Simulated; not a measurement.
# V2F6K2, PBE: a self-consistent calculation at fixed positions

Program: an electronic-structure code (development build), plane waves with its own PAW datasets. The cell is strained, with displaced atoms. It was generated, and needn't be a real material.

## Input

Lengths are in Å, energies in eV and positions fractional. Keys for the starting density, mixing and convergence are left out.

```yaml
crystal:
  lattice:
    - [4.068428, -0.10252, -3.972285]
    - [-0.043792, 4.023737, 0.058728]
    - [3.978232, 0.014937, 3.882089]
  atoms:
    - { symbol: V, position: [0.981944, 0.502121, 0.500819] }
    - { symbol: V, position: [0.502493, 0.47082, 0.990658] }
    - { symbol: F, position: [0.249266, 0.509451, 0.224752] }
    - { symbol: F, position: [0.738532, 0.519498, 0.759942] }
    - { symbol: F, position: [0.267496, 0.497783, 0.746206] }
    - { symbol: F, position: [0.75007, 0.509462, 0.256459] }
    - { symbol: F, position: [0.002509, 0.022282, 0.480913] }
    - { symbol: F, position: [0.490712, 0.976607, 0.998548] }
    - { symbol: K, position: [0.016623, 0.998687, 0.025277] }
    - { symbol: K, position: [0.495433, 0.000207, 0.467135] }
kpoints:
  mp_grid: { grid: [3, 5, 3], shift: [0.5, 0.0, 0.0] }
magnetization:
  spin_polarized: false
scf:
  occupations: { method: fermi_dirac }
  lower_state_search: "off"
hamiltonian:
  pseudopotentials: { kind: paw }
  xc: pbe
basis:
  ecutwfc: 420
```

## Result

- Free energy: -13756.4678 eV per cell, -1375.6468 eV per atom (its zero depends on the PAW datasets)
- Energy extrapolated to zero smearing: -13756.2762 eV per cell
- Valence electrons: 86
- k-points at the start of the run: 23
- Spin: not polarised

Electrons near each atom are the smooth valence density's integral over a sphere (radii in Å: V 1.40, F 0.96, K 1.40). The spheres may overlap, only waves up to 11 Å⁻¹ are summed, and the values aren't ionic charges.

| Atom | Electrons |
|---|---|
| V 1 | 12.74 |
| V 2 | 13.15 |
| F 3 | 6.77 |
| F 4 | 6.79 |
| F 5 | 6.75 |
| F 6 | 6.77 |
| F 7 | 6.76 |
| F 8 | 6.76 |
| K 9 | 7.90 |
| K 10 | 7.89 |

Long-wave Fourier components of the smooth valence density, as its integral over the cell times exp(-iG·r), in electrons:

| h k l | d, Å | Re | Im |
|---|---|---|---|
| 1 0 0 | 5.682 | -1.25 | -0.05 |
| 0 0 1 | 5.557 | 1.10 | -2.60 |
| 1 0 1 | 4.022 | -19.8 | -4.57 |
| 0 1 0 | 4.022 | -19.4 | -0.19 |
| 1 0 -1 | 3.925 | -19.5 | -0.23 |
| 1 -1 0 | 3.340 | 1.61 | -2.40 |
| 0 1 1 | 3.267 | -0.55 | -3.16 |
| 0 1 -1 | 3.249 | -0.68 | 3.22 |
| 1 1 0 | 3.228 | 0.17 | -2.12 |
| 1 -1 1 | 2.875 | 14.9 | 1.14 |
| 1 -1 -1 | 2.851 | 14.9 | -2.23 |
| 2 0 0 | 2.841 | 15.0 | 1.67 |
| 1 1 1 | 2.814 | 14.5 | 2.42 |
| 0 0 2 | 2.778 | 14.3 | 1.80 |

This state isn't known to be the ground state.
